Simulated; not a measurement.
# Ge2Lu, LDA: a self-consistent calculation at fixed positions

Program: an electronic-structure code (development build), plane waves with its own PAW datasets. The cell is a known structure type with other elements put in, at an estimated volume, with no exact symmetry. It was generated, and needn't be a real material.

## Input

Lengths are in Å, energies in eV and positions fractional. Keys for the starting density, mixing and convergence are left out.

```yaml
crystal:
  lattice:
    - [3.96669579, 0.06380026, -0.08831727]
    - [-1.92809544, 3.36732848, 0.07642994]
    - [-0.09540078, 0.04025317, 4.12774225]
  atoms:
    - { symbol: Ge, position: [0.332647, 0.660249, 0.489791] }
    - { symbol: Ge, position: [0.664357, 0.316137, 0.508785] }
    - { symbol: Lu, position: [0.005899, 0.988386, 0.007897] }
kpoints:
  mp_grid: { grid: [5, 5, 5], shift: [0.5, 0.0, 0.5] }
magnetization:
  spin_polarized: false
scf:
  occupations: { method: fermi_dirac, width: 0.1203 }
  lower_state_search: "off"
hamiltonian:
  pseudopotentials: { kind: paw }
  xc: lda
basis:
  ecutwfc: 420
```

## Result

- Free energy: -22924.9589 eV per cell, -7641.6530 eV per atom (its zero depends on the PAW datasets)
- Energy extrapolated to zero smearing: -22924.9219 eV per cell
- Valence electrons: 53
- k-points at the start of the run: 63
- Spin: not polarised

Electrons near each atom are the smooth valence density's integral over a sphere (radii in Å: Ge 1.40, Lu 1.40). The spheres may overlap, only waves up to 11 Å⁻¹ are summed, and the values aren't ionic charges.

| Atom | Electrons |
|---|---|
| Ge 1 | 13.50 |
| Ge 2 | 13.50 |
| Lu 3 | 22.97 |

Long-wave Fourier components of the smooth valence density, as the integral over the cell of the density times exp(-iG·r), in electrons:

| h k l | d, Å | Re | Im |
|---|---|---|---|
| 0 0 1 | 4.124 | -2.54 | -1.10 |
| 1 0 0 | 3.473 | 7.97 | -0.79 |
| 0 1 0 | 3.397 | 8.58 | 0.61 |
| 1 -1 0 | 3.374 | 7.33 | -1.31 |
| 1 0 -1 | 2.696 | 26.2 | 0.25 |
| 1 -1 -1 | 2.677 | 24.5 | -1.55 |
| 0 1 1 | 2.649 | 25.2 | 1.10 |
| 1 0 1 | 2.618 | 23.7 | -1.25 |
| 0 1 -1 | 2.596 | 22.8 | 2.42 |
| 1 -1 1 | 2.551 | 25.2 | -3.05 |
| 0 0 2 | 2.062 | 27.6 | -1.14 |
| 1 1 0 | 1.995 | 27.0 | 1.67 |
| 2 -1 0 | 1.981 | 26.7 | -2.62 |
| 1 -2 0 | 1.939 | 26.0 | -4.17 |

This state isn't known to be the ground state.
